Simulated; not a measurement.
# Cm2O4, revPBE +U: a self-consistent calculation at fixed positions

Program: an electronic-structure code (development build), plane waves with its own PAW datasets. The cell is strained, with displaced atoms. It was generated, and needn't be a real material.

## Input

Lengths are in Å, energies in eV and positions fractional. Keys for the starting density, mixing and convergence are left out.

```yaml
crystal:
  lattice:
    - [-2.712696, -0.000348, 2.613412]
    - [2.748117, -0.008628, 2.648833]
    - [-0.00828, 5.581233, -0.008977]
  atoms:
    - { symbol: Cm, position: [0.989402, 0.986684, 0.006657], spin: 7, spin_axis: [-0.07217, -0.58403, -0.80852] }
    - { symbol: Cm, position: [0.519525, 0.514592, 0.503545], spin: 7, spin_axis: [-0.98696, -0.1159, 0.11172] }
    - { symbol: O, position: [0.999039, 0.521936, 0.251726] }
    - { symbol: O, position: [0.516854, 0.992159, 0.735651] }
    - { symbol: O, position: [0.992502, 0.507834, 0.75504] }
    - { symbol: O, position: [0.504336, 0.984274, 0.26398] }
kpoints:
  mp_grid: { grid: [5, 5, 3], shift: [0.5, 0.0, 0.5] }
magnetization:
  noncollinear: true
  spin_orbit: false
scf:
  occupations: { method: fermi_dirac, width: 0.0586 }
hamiltonian:
  pseudopotentials: { kind: paw }
  xc: revpbe
  hubbard:
    projectors: all-electron-ortho-atomic
    sites: [{ species: Cm, l: f, u: 5.66, j: 0.78 }]
basis:
  ecutwfc: 420
```

## Result

- Free energy: -34697.8095 eV per cell, -5782.9682 eV per atom (its zero depends on the PAW datasets)
- Energy extrapolated to zero smearing: -34697.7878 eV per cell
- Valence electrons: 60
- k-points at the start of the run: 75
- Spin: spinor wavefunctions
- Total spin moment of the cell: about (-8.7, -5.8, -5.8) μB

Electrons near each atom are the smooth valence density's integral over a sphere (radii in Å: Cm 1.40, O 0.95). The spheres may overlap, only waves up to 11 Å⁻¹ are summed, and the values aren't ionic charges. The spin moments are the program's own, under a smooth weight round each atom that overlaps its neighbours', so an atom can show some of a neighbour's spin and they needn't add up to the total.

| Atom | Electrons | Spin moment (x, y, z), μB |
|---|---|---|
| Cm 1 | 15.46 | -4.42, -2.94, -2.93 |
| Cm 2 | 15.53 | -4.35, -2.90, -2.90 |
| O 3 | 5.68 | 0.05, 0.03, 0.03 |
| O 4 | 5.67 | 0.07, 0.05, 0.05 |
| O 5 | 5.67 | 0.07, 0.05, 0.05 |
| O 6 | 5.68 | 0.06, 0.04, 0.04 |

Eigenvalues of the Hubbard occupation matrices (spin and orbital together):

- Cm 1 5f: 0.01 0.01 0.01 0.02 0.02 0.02 0.06 0.90 0.98 0.98 0.99 1.00 1.00 1.00
- Cm 2 5f: 0.01 0.02 0.02 0.02 0.02 0.02 0.07 0.84 0.97 0.98 0.99 1.00 1.00 1.00

Long-wave Fourier components of the smooth valence density, as the integral over the cell of the density times exp(-iG·r), in electrons:

| h k l | d, Å | Re | Im |
|---|---|---|---|
| 0 0 1 | 5.581 | -0.90 | -0.29 |
| 0 1 0 | 3.814 | 0.04 | 3.76 |
| 1 0 0 | 3.764 | 0.11 | 3.14 |
| 0 1 -1 | 3.156 | 18.5 | 0.52 |
| 0 1 1 | 3.143 | 19.7 | -0.80 |
| 1 0 -1 | 3.121 | 21.3 | 0.01 |
| 1 0 1 | 3.120 | 20.2 | -1.22 |
| 0 0 2 | 2.791 | 0.59 | -0.79 |
| 1 -1 0 | 2.730 | 0.47 | -0.24 |
| 1 1 0 | 2.631 | -0.15 | -0.03 |
| 1 -1 1 | 2.455 | 0.31 | -0.13 |
| 1 -1 -1 | 2.450 | 0.90 | 0.16 |
| 1 1 -1 | 2.383 | 0.59 | 2.77 |
| 1 1 1 | 2.377 | 0.76 | 2.43 |

This state isn't known to be the ground state. An open f shell has many self-consistent states, and a run often ends in a higher one.
